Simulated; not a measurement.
# MoN, PBE with spin-orbit coupling: a self-consistent calculation at fixed positions

Program: an electronic-structure code (development build), plane waves with its own PAW datasets. The cell is a known structure type with other elements put in, then strained and with its atoms displaced. It was generated, and needn't be a real material.

## Input

Lengths are in Å, energies in eV and positions fractional. Keys for the starting density, mixing and convergence are left out.

```yaml
crystal:
  lattice:
    - [-0.019769, 2.150986, 2.249604]
    - [2.189427, 0.025666, 2.204169]
    - [2.200623, 2.116748, 0.01447]
  atoms:
    - { symbol: Mo, position: [0.961601, 0.047102, 0.990479], spin: 2, spin_axis: [0.7207, 0.69323, 0.00474] }
    - { symbol: "N", position: [0.517224, 0.496549, 0.472951] }
kpoints:
  mp_grid: { grid: [7, 7, 7], shift: [0.5, 0.5, 0.0] }
magnetization:
  noncollinear: true
  spin_orbit: true
scf:
  occupations: { method: fermi_dirac }
hamiltonian:
  pseudopotentials: { kind: paw_fr }
  xc: pbe
basis:
  ecutwfc: 420
```

## Result

- Free energy: -5341.1946 eV per cell, -2670.5973 eV per atom (its zero depends on the PAW datasets)
- Energy extrapolated to zero smearing: -5341.1663 eV per cell
- Valence electrons: 19
- k-points at the start of the run: 343
- Spin: spinor wavefunctions, with every site's spin moment under 0.01 μB

Electrons near each atom are the smooth valence density's integral over a sphere (radii in Å: Mo 1.40, N 1.02). The spheres may overlap, only waves up to 11 Å⁻¹ are summed, and the values aren't ionic charges.

| Atom | Electrons |
|---|---|
| Mo 1 | 13.04 |
| N 2 | 5.08 |

Long-wave Fourier components of the smooth valence density, as the integral over the cell of the density times exp(-iG·r), in electrons:

| h k l | d, Å | Re | Im |
|---|---|---|---|
| 1 0 0 | 2.556 | 3.31 | 1.89 |
| 1 1 1 | 2.526 | 3.43 | -0.22 |
| 0 0 1 | 2.502 | 3.40 | -0.12 |
| 0 1 0 | 2.486 | 3.06 | -1.89 |
| 1 1 0 | 2.219 | 7.63 | -0.49 |
| 0 1 1 | 2.205 | 7.37 | -0.76 |
| 1 0 1 | 2.120 | 6.86 | 1.57 |
| 1 0 -1 | 1.575 | 3.68 | 0.10 |
| 2 1 1 | 1.554 | 3.55 | 0.55 |
| 1 2 1 | 1.553 | 3.52 | -0.56 |
| 1 -1 0 | 1.531 | 3.11 | 1.02 |
| 1 1 2 | 1.526 | 3.37 | 0.43 |
| 0 1 -1 | 1.512 | 3.19 | -0.93 |
| 2 1 0 | 1.348 | 0.77 | 0.44 |

This state isn't known to be the ground state.
